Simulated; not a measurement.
# Ni2O5Br2Sr3, PBE: a self-consistent calculation at fixed positions

Program: an electronic-structure code (development build), plane waves with its own PAW datasets. The cell is a known structure type with other elements put in, then strained and with its atoms displaced. It was generated, and needn't be a real material.

## Input

Lengths are in Å, energies in eV and positions fractional. Keys for the starting density, mixing and convergence are left out.

```yaml
crystal:
  lattice:
    - [0.044837, 3.857844, 0.054339]
    - [3.81113, 0.044837, -0.021324]
    - [1.995439, 1.77945, -12.073498]
  atoms:
    - { symbol: Ni, position: [0.925693, 0.954032, 0.153818] }
    - { symbol: Ni, position: [0.107543, 0.118096, 0.845841] }
    - { symbol: O, position: [0.025661, 0.973529, 0.996266] }
    - { symbol: O, position: [0.48185, 0.897277, 0.190055] }
    - { symbol: O, position: [0.937638, 0.450639, 0.172689] }
    - { symbol: O, position: [0.617846, 0.127498, 0.805647] }
    - { symbol: O, position: [0.125063, 0.594001, 0.847875] }
    - { symbol: Br, position: [0.829238, 0.752961, 0.397266] }
    - { symbol: Br, position: [0.192532, 0.26605, 0.597976] }
    - { symbol: Sr, position: [0.493512, 0.441973, 0.000729] }
    - { symbol: Sr, position: [0.27544, 0.307864, 0.29889] }
    - { symbol: Sr, position: [0.673952, 0.655431, 0.698809] }
kpoints:
  mp_grid: { grid: [5, 5, 2], shift: [0.5, 0.0, 0.0] }
magnetization:
  spin_polarized: false
scf:
  occupations: { method: fermi_dirac }
  lower_state_search: "off"
hamiltonian:
  pseudopotentials: { kind: paw }
  xc: pbe
basis:
  ecutwfc: 420
```

## Result

- Free energy: -30721.9950 eV per cell, -2560.1663 eV per atom (its zero depends on the PAW datasets)
- Energy extrapolated to zero smearing: -30721.9219 eV per cell
- Valence electrons: 110
- k-points at the start of the run: 26
- Spin: not polarised

Electrons near each atom are the smooth valence density's integral over a sphere (radii in Å: Ni 1.38, O 0.95, Br 1.40, Sr 1.40). The spheres may overlap, only waves up to 11 Å⁻¹ are summed, and the values aren't ionic charges.

| Atom | Electrons |
|---|---|
| Ni 1 | 18.60 |
| Ni 2 | 18.45 |
| O 3 | 5.66 |
| O 4 | 5.71 |
| O 5 | 5.70 |
| O 6 | 5.68 |
| O 7 | 5.68 |
| Br 8 | 6.25 |
| Br 9 | 6.23 |
| Sr 10 | 8.09 |
| Sr 11 | 8.42 |
| Sr 12 | 8.31 |

Long-wave Fourier components of the smooth valence density, as its integral over the cell times exp(-iG·r), in electrons:

| h k l | d, Å | Re | Im |
|---|---|---|---|
| 0 0 1 | 12.086 | 29.1 | -0.44 |
| 0 0 2 | 6.043 | -21.2 | 0.55 |
| 0 0 3 | 4.029 | -24.3 | 2.14 |
| 1 0 0 | 3.825 | 23.0 | -3.29 |
| 1 0 1 | 3.791 | 20.3 | -5.67 |
| 0 1 1 | 3.771 | 22.6 | -7.14 |
| 0 1 0 | 3.757 | 17.2 | -6.97 |
| 1 0 -1 | 3.517 | 5.01 | 0.83 |
| 0 1 2 | 3.460 | 5.48 | -0.34 |
| 1 0 2 | 3.440 | 13.5 | -1.07 |
| 0 1 -1 | 3.429 | 4.44 | 0.00 |
| 1 0 -2 | 3.057 | -18.6 | -2.24 |
| 0 0 4 | 3.021 | -16.9 | 1.46 |
| 0 1 3 | 3.010 | -13.6 | 1.61 |

This state isn't known to be the ground state.
